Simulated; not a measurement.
# Pb2Co4O8, PBE: a self-consistent calculation at fixed positions

Program: an electronic-structure code (development build), plane waves with its own PAW datasets. The cell is a crystal's, with a point defect. It was generated, and needn't be a real material.

## Input

Lengths are in Å, energies in eV and positions fractional. Keys for the starting density, mixing and convergence are left out.

```yaml
crystal:
  lattice:
    - [5.982445, -0.010684, 0.003561]
    - [-2.784445, 5.883581, 0.004215]
    - [-1.744092, -1.565461, 4.910174]
  atoms:
    - { symbol: Pb, position: [0.732071, 0.881091, 0.081587] }
    - { symbol: Pb, position: [0.255891, 0.140893, 0.853959] }
    - { symbol: Co, position: [0.001627, 0.488416, 0.49649] }
    - { symbol: Co, position: [0.479526, 0.994449, 0.452595] }
    - { symbol: Co, position: [0.02389, 0.530716, 0.020687] }
    - { symbol: O, position: [0.48898, 0.522426, 0.549156] }
    - { symbol: O, position: [0.611628, 0.252244, 0.33449] }
    - { symbol: O, position: [0.42382, 0.732541, 0.639419] }
    - { symbol: O, position: [0.331764, 0.489404, 0.12752] }
    - { symbol: Co, position: [0.649733, 0.482279, 0.905596] }
    - { symbol: O, position: [0.197193, 0.880555, 0.160993] }
    - { symbol: O, position: [0.830172, 0.150598, 0.842427] }
    - { symbol: O, position: [0.054695, 0.199274, 0.468148] }
    - { symbol: O, position: [0.862061, 0.723741, 0.542258] }
kpoints:
  mp_grid: { grid: [4, 3, 4], shift: [0.0, 0.5, 0.5] }
magnetization:
  spin_polarized: false
scf:
  occupations: { method: fermi_dirac }
  lower_state_search: "off"
hamiltonian:
  pseudopotentials: { kind: paw }
  xc: pbe
basis:
  ecutwfc: 420
```

## Result

- Free energy: -48837.3306 eV per cell, -3488.3808 eV per atom (its zero depends on the PAW datasets)
- Energy extrapolated to zero smearing: -48837.0697 eV per cell
- Valence electrons: 144
- k-points at the start of the run: 24
- Spin: not polarised

Electrons near each atom are the smooth valence density's integral over a sphere (radii in Å: Pb 1.40, Co 1.39, O 0.95). The spheres may overlap, only waves up to 11 Å⁻¹ are summed, and the values aren't ionic charges.

| Atom | Electrons |
|---|---|
| Pb 1 | 12.00 |
| Pb 2 | 12.02 |
| Co 3 | 16.56 |
| Co 4 | 17.50 |
| Co 5 | 17.15 |
| O 6 | 5.35 |
| O 7 | 5.54 |
| O 8 | 5.55 |
| O 9 | 5.49 |
| Co 10 | 17.15 |
| O 11 | 5.67 |
| O 12 | 5.51 |
| O 13 | 5.53 |
| O 14 | 5.37 |

Long-wave Fourier components of the smooth valence density, as its integral over the cell times exp(-iG·r), in electrons:

| h k l | d, Å | Re | Im |
|---|---|---|---|
| 0 1 0 | 5.602 | -18.4 | -0.70 |
| 1 -1 0 | 5.194 | -17.7 | -5.83 |
| 1 0 0 | 4.915 | 0.70 | 5.69 |
| 0 0 1 | 4.913 | 1.67 | 2.36 |
| 1 0 -1 | 4.543 | 9.68 | 8.65 |
| 0 1 -1 | 4.417 | -17.0 | 9.21 |
| 1 -1 -1 | 3.887 | 14.8 | -20.8 |
| 1 -1 1 | 3.318 | 22.3 | 6.06 |
| 1 1 -1 | 3.254 | -3.08 | -1.08 |
| 0 1 1 | 3.239 | -6.09 | -6.35 |
| 1 -2 0 | 3.219 | 8.64 | 8.63 |
| 1 1 0 | 3.023 | -24.0 | -7.82 |
| 1 0 1 | 2.921 | 2.64 | 4.29 |
| 2 -1 -1 | 2.889 | -28.3 | 7.87 |

This state isn't known to be the ground state.
